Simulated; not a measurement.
# As2Li2Cd2, PBE: a self-consistent calculation at fixed positions

Program: an electronic-structure code (development build), plane waves with its own PAW datasets. The cell is a known structure type with other elements put in, at an estimated volume. It was generated, and needn't be a real material.

## Input

Lengths are in Å, energies in eV and positions fractional. Keys for the starting density, mixing and convergence are left out.

```yaml
crystal:
  lattice:
    - [4.216085, 0.0, 0.0]
    - [0.0, 4.216085, 0.0]
    - [0.0, 0.0, 6.993821]
  atoms:
    - { symbol: As, position: [0.0, 0.5, 0.7783] }
    - { symbol: As, position: [0.5, 0.0, 0.2217] }
    - { symbol: Li, position: [0.0, 0.5, 0.353] }
    - { symbol: Li, position: [0.5, 0.0, 0.647] }
    - { symbol: Cd, position: [0.0, 0.0, 0.0] }
    - { symbol: Cd, position: [0.5, 0.5, 0.0] }
kpoints:
  mp_grid: { grid: [4, 4, 3], shift: [0.5, 0.5, 0.5] }
magnetization:
  spin_polarized: false
scf:
  occupations: { method: fermi_dirac }
  lower_state_search: "off"
hamiltonian:
  pseudopotentials: { kind: paw }
  xc: pbe
basis:
  ecutwfc: 420
```

## Result

- Free energy: -26632.0219 eV per cell, -4438.6703 eV per atom (its zero depends on the PAW datasets)
- Energy extrapolated to zero smearing: -26632.0218 eV per cell
- Valence electrons: 76
- k-points at the start of the run: 6
- Spin: not polarised

Electrons near each atom are the smooth valence density's integral over a sphere (radii in Å: As 1.40, Li 1.40, Cd 1.40). The spheres may overlap, only waves up to 11 Å⁻¹ are summed, and the values aren't ionic charges.

| Atom | Electrons |
|---|---|
| As 1 | 14.20 |
| As 2 | 14.20 |
| Li 3 | 2.37 |
| Li 4 | 2.37 |
| Cd 5 | 19.01 |
| Cd 6 | 19.01 |

Long-wave Fourier components of the smooth valence density, as the integral over the cell of the density times exp(-iG·r), in electrons:

| h k l | d, Å | Re | Im |
|---|---|---|---|
| 0 0 1 | 6.994 | 38.5 | 0.00 |
| 0 1 1 | 3.611 | 0.00 | -19.1 |
| 0 1 -1 | 3.611 | 0.00 | 19.1 |
| 1 0 1 | 3.611 | 0.00 | 19.1 |
| 1 0 -1 | 3.611 | 0.00 | -19.1 |
| 0 0 2 | 3.497 | 7.60 | 0.00 |
| 1 1 0 | 2.981 | 3.15 | 0.00 |
| 1 -1 0 | 2.981 | 3.15 | 0.00 |
| 1 1 1 | 2.743 | 24.0 | 0.00 |
| 1 1 -1 | 2.743 | 24.0 | 0.00 |
| 1 -1 1 | 2.743 | 24.0 | 0.00 |
| 1 -1 -1 | 2.743 | 24.0 | 0.00 |
| 0 1 2 | 2.692 | 0.00 | -9.74 |
| 0 1 -2 | 2.692 | 0.00 | 9.74 |

This state isn't known to be the ground state.
